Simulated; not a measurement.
# TlCSnScNi2, PBE: a self-consistent calculation at fixed positions

Program: an electronic-structure code (development build), plane waves with its own PAW datasets. The cell is a stack of two films. It was generated, and needn't be a real material.

## Input

Lengths are in Å, energies in eV and positions fractional. Keys for the starting density, mixing and convergence are left out.

```yaml
crystal:
  lattice:
    - [4.978255, -5.9e-05, 2.9e-05]
    - [5.0e-05, -4.158963, -7.1e-05]
    - [3.8e-05, 0.000111, 6.458606]
  atoms:
    - { symbol: Tl, position: [0.729243, 0.407963, 0.223737] }
    - { symbol: C, position: [0.25176, 0.847731, 0.231072] }
    - { symbol: Sn, position: [0.950173, 0.310285, 0.621698] }
    - { symbol: Sc, position: [0.475356, 0.787317, 0.627431] }
    - { symbol: Ni, position: [0.976151, 0.816711, 0.86927] }
    - { symbol: Ni, position: [0.490698, 0.284893, 0.830968] }
kpoints:
  mp_grid: { grid: [4, 4, 3], shift: [0.0, 0.5, 0.5] }
magnetization:
  spin_polarized: false
scf:
  occupations: { method: fermi_dirac }
  lower_state_search: "off"
hamiltonian:
  pseudopotentials: { kind: paw }
  xc: pbe
basis:
  ecutwfc: 420
```

## Result

- Free energy: -31528.7986 eV per cell, -5254.7998 eV per atom (its zero depends on the PAW datasets)
- Energy extrapolated to zero smearing: -31528.7116 eV per cell
- Valence electrons: 78
- k-points at the start of the run: 24
- Spin: not polarised

Electrons near each atom are the smooth valence density's integral over a sphere (radii in Å: Tl 1.40, C 1.06, Sn 1.40, Sc 1.40, Ni 1.38). The spheres may overlap, only waves up to 11 Å⁻¹ are summed, and the values aren't ionic charges.

| Atom | Electrons |
|---|---|
| Tl 1 | 11.20 |
| C 2 | 3.02 |
| Sn 3 | 12.30 |
| Sc 4 | 9.53 |
| Ni 5 | 17.27 |
| Ni 6 | 17.43 |

Long-wave Fourier components of the smooth valence density, as its integral over the cell times exp(-iG·r), in electrons:

| h k l | d, Å | Re | Im |
|---|---|---|---|
| 0 0 1 | 6.459 | 6.58 | 27.7 |
| 1 0 0 | 4.978 | 0.59 | 10.2 |
| 0 1 0 | 4.159 | -4.93 | -5.35 |
| 1 0 1 | 3.943 | 4.54 | 0.83 |
| 1 0 -1 | 3.943 | -2.41 | 0.82 |
| 0 1 -1 | 3.497 | 1.45 | -2.41 |
| 0 1 1 | 3.497 | 4.34 | 8.58 |
| 0 0 2 | 3.229 | -17.9 | 7.63 |
| 1 1 0 | 3.192 | 11.6 | 5.22 |
| 1 -1 0 | 3.192 | -1.75 | -20.6 |
| 1 1 -1 | 2.861 | 22.3 | 26.0 |
| 1 -1 1 | 2.861 | 15.4 | -15.2 |
| 1 1 1 | 2.861 | -12.3 | 21.8 |
| 1 -1 -1 | 2.861 | 6.85 | -30.9 |

This state isn't known to be the ground state.
